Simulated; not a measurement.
# Ir4Ge8Tb4, a composed functional: a self-consistent calculation at fixed positions

Program: an electronic-structure code (development build), plane waves with its own PAW datasets. The cell is strained, with displaced atoms. It was generated, and needn't be a real material.

## Input

Lengths are in Å, energies in eV and positions fractional. Keys for the starting density, mixing and convergence are left out.

```yaml
crystal:
  lattice:
    - [0.166009, 0.067382, 9.083304]
    - [4.279767, 0.091982, 0.080238]
    - [2.229036, 7.810574, -4.440578]
  atoms:
    - { symbol: Ir, position: [0.360094, 0.394292, 0.266668] }
    - { symbol: Ir, position: [0.109187, 0.665799, 0.711182] }
    - { symbol: Ir, position: [0.584038, 0.645359, 0.709117] }
    - { symbol: Ir, position: [0.883521, 0.323646, 0.290907] }
    - { symbol: Ge, position: [0.61179, 0.216113, 0.584337] }
    - { symbol: Ge, position: [0.047311, 0.882318, 0.395849] }
    - { symbol: Ge, position: [0.346109, 0.806274, 0.389355] }
    - { symbol: Ge, position: [0.933023, 0.253445, 0.556829] }
    - { symbol: Ge, position: [0.577554, 0.438763, 0.164597] }
    - { symbol: Ge, position: [0.422583, 0.584315, 0.847703] }
    - { symbol: Tb, position: [0.2686, 0.99089, 0.017231] }
    - { symbol: Tb, position: [0.750203, 0.000759, 0.030424] }
    - { symbol: Ge, position: [0.083869, 0.483892, 0.154389] }
    - { symbol: Ge, position: [0.932924, 0.600409, 0.845491] }
    - { symbol: Tb, position: [0.693415, 0.763355, 0.416219] }
    - { symbol: Tb, position: [0.290342, 0.25115, 0.590043] }
kpoints:
  mp_grid: { grid: [3, 5, 3], shift: [0.5, 0.5, 0.0] }
magnetization:
  spin_polarized: false
scf:
  occupations: { method: fermi_dirac }
  lower_state_search: standard
hamiltonian:
  pseudopotentials: { kind: paw }
  xc: { exchange: r2scan, correlation: pbesol }
basis:
  ecutwfc: 500
```

## Result

- Free energy: -122173.8834 eV per cell, -7635.8677 eV per atom (its zero depends on the PAW datasets)
- Energy extrapolated to zero smearing: -122173.6826 eV per cell
- Valence electrons: 256
- k-points at the start of the run: 23
- Spin: not polarised

Electrons near each atom are the smooth valence density's integral over a sphere (radii in Å: Ir 1.40, Ge 1.40, Tb 1.40). The spheres may overlap, only waves up to 11 Å⁻¹ are summed, and the values aren't ionic charges.

| Atom | Electrons |
|---|---|
| Ir 1 | 16.54 |
| Ir 2 | 16.18 |
| Ir 3 | 16.20 |
| Ir 4 | 16.70 |
| Ge 5 | 13.24 |
| Ge 6 | 13.76 |
| Ge 7 | 13.39 |
| Ge 8 | 13.46 |
| Ge 9 | 13.35 |
| Ge 10 | 13.40 |
| Tb 11 | 16.78 |
| Tb 12 | 16.76 |
| Ge 13 | 13.40 |
| Ge 14 | 12.98 |
| Tb 15 | 16.96 |
| Tb 16 | 16.87 |

Long-wave Fourier components of the smooth valence density, as its integral over the cell times exp(-iG·r), in electrons:

| h k l | d, Å | Re | Im |
|---|---|---|---|
| 1 0 0 | 7.893 | -5.02 | -6.06 |
| 1 0 -1 | 7.797 | -4.54 | 1.36 |
| 0 0 1 | 7.792 | -23.7 | -10.6 |
| 2 0 -1 | 4.539 | -24.9 | -9.47 |
| 1 0 1 | 4.536 | 1.85 | -6.64 |
| 1 0 -2 | 4.482 | 4.24 | 0.21 |
| 0 1 1 | 4.168 | -19.4 | 2.30 |
| 0 1 0 | 4.078 | -26.8 | 5.37 |
| 2 0 0 | 3.946 | -2.57 | 2.61 |
| 1 1 0 | 3.923 | 6.99 | 0.75 |
| 2 0 -2 | 3.898 | 2.45 | -4.66 |
| 0 0 2 | 3.896 | -4.14 | -6.50 |
| 1 -1 -1 | 3.814 | -14.8 | -1.41 |
| 1 1 1 | 3.570 | -5.72 | 1.70 |

This state isn't known to be the ground state.
